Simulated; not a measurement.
# Ni3Eu, PBE: a self-consistent calculation at fixed positions

Program: an electronic-structure code (development build), plane waves with its own PAW datasets. The cell is a known structure type with other elements put in, then strained and with its atoms displaced. It was generated, and needn't be a real material.

## Input

Lengths are in Å, energies in eV and positions fractional. Keys for the starting density, mixing and convergence are left out.

```yaml
crystal:
  lattice:
    - [3.844013, -0.051267, -0.073617]
    - [-0.051267, 3.840252, 0.086408]
    - [-0.073617, 0.086408, 3.896944]
  atoms:
    - { symbol: Ni, position: [0.979657, 0.512633, 0.510044], spin: 2.0 }
    - { symbol: Ni, position: [0.476266, 0.026438, 0.522477], spin: -2.0 }
    - { symbol: Ni, position: [0.525672, 0.49982, 0.010278], spin: 2.0 }
    - { symbol: Eu, position: [0.049275, 0.006933, 0.983388], spin: -7.0 }
kpoints:
  mp_grid: { grid: [5, 5, 5], shift: [0.5, 0.0, 0.0] }
magnetization:
  spin_polarized: true
scf:
  occupations: { method: fermi_dirac }
hamiltonian:
  pseudopotentials: { kind: paw }
  xc: pbe
basis:
  ecutwfc: 420
```

## Result

- Free energy: -26285.0157 eV per cell, -6571.2539 eV per atom (its zero depends on the PAW datasets)
- Energy extrapolated to zero smearing: -26284.8756 eV per cell
- Valence electrons: 71
- k-points at the start of the run: 63
- Spin: collinear
- Total spin moment of the cell: about -5.9 μB

Electrons near each atom are the smooth valence density's integral over a sphere (radii in Å: Ni 1.38, Eu 1.40). The spheres may overlap, only waves up to 11 Å⁻¹ are summed, and the values aren't ionic charges. The spin moments are the program's own, from other spheres that don't overlap.

| Atom | Electrons | Spin moment, μB |
|---|---|---|
| Ni 1 | 17.66 | 0.23 |
| Ni 2 | 17.72 | 0.21 |
| Ni 3 | 17.67 | 0.23 |
| Eu 4 | 15.25 | -6.22 |

Long-wave Fourier components of the smooth valence density, as its integral over the cell times exp(-iG·r), in electrons:

| h k l | d, Å | Re | Im |
|---|---|---|---|
| 0 0 1 | 3.892 | -3.23 | 3.35 |
| 1 0 0 | 3.841 | -3.67 | -1.48 |
| 0 1 0 | 3.837 | -3.53 | -1.83 |
| 0 1 1 | 2.794 | -3.62 | 3.49 |
| 1 0 -1 | 2.786 | -5.12 | -1.07 |
| 1 -1 0 | 2.750 | -3.70 | -11.2 |
| 1 0 1 | 2.684 | -4.01 | 0.40 |
| 1 1 0 | 2.680 | -4.87 | -5.45 |
| 0 1 -1 | 2.674 | -4.26 | -2.01 |
| 1 -1 -1 | 2.310 | 40.1 | 4.52 |
| 1 1 1 | 2.212 | 40.2 | -6.15 |
| 1 1 -1 | 2.203 | 39.7 | -1.39 |
| 1 -1 1 | 2.187 | 39.7 | -0.06 |
| 0 0 2 | 1.946 | 35.6 | -4.31 |

This state isn't known to be the ground state.
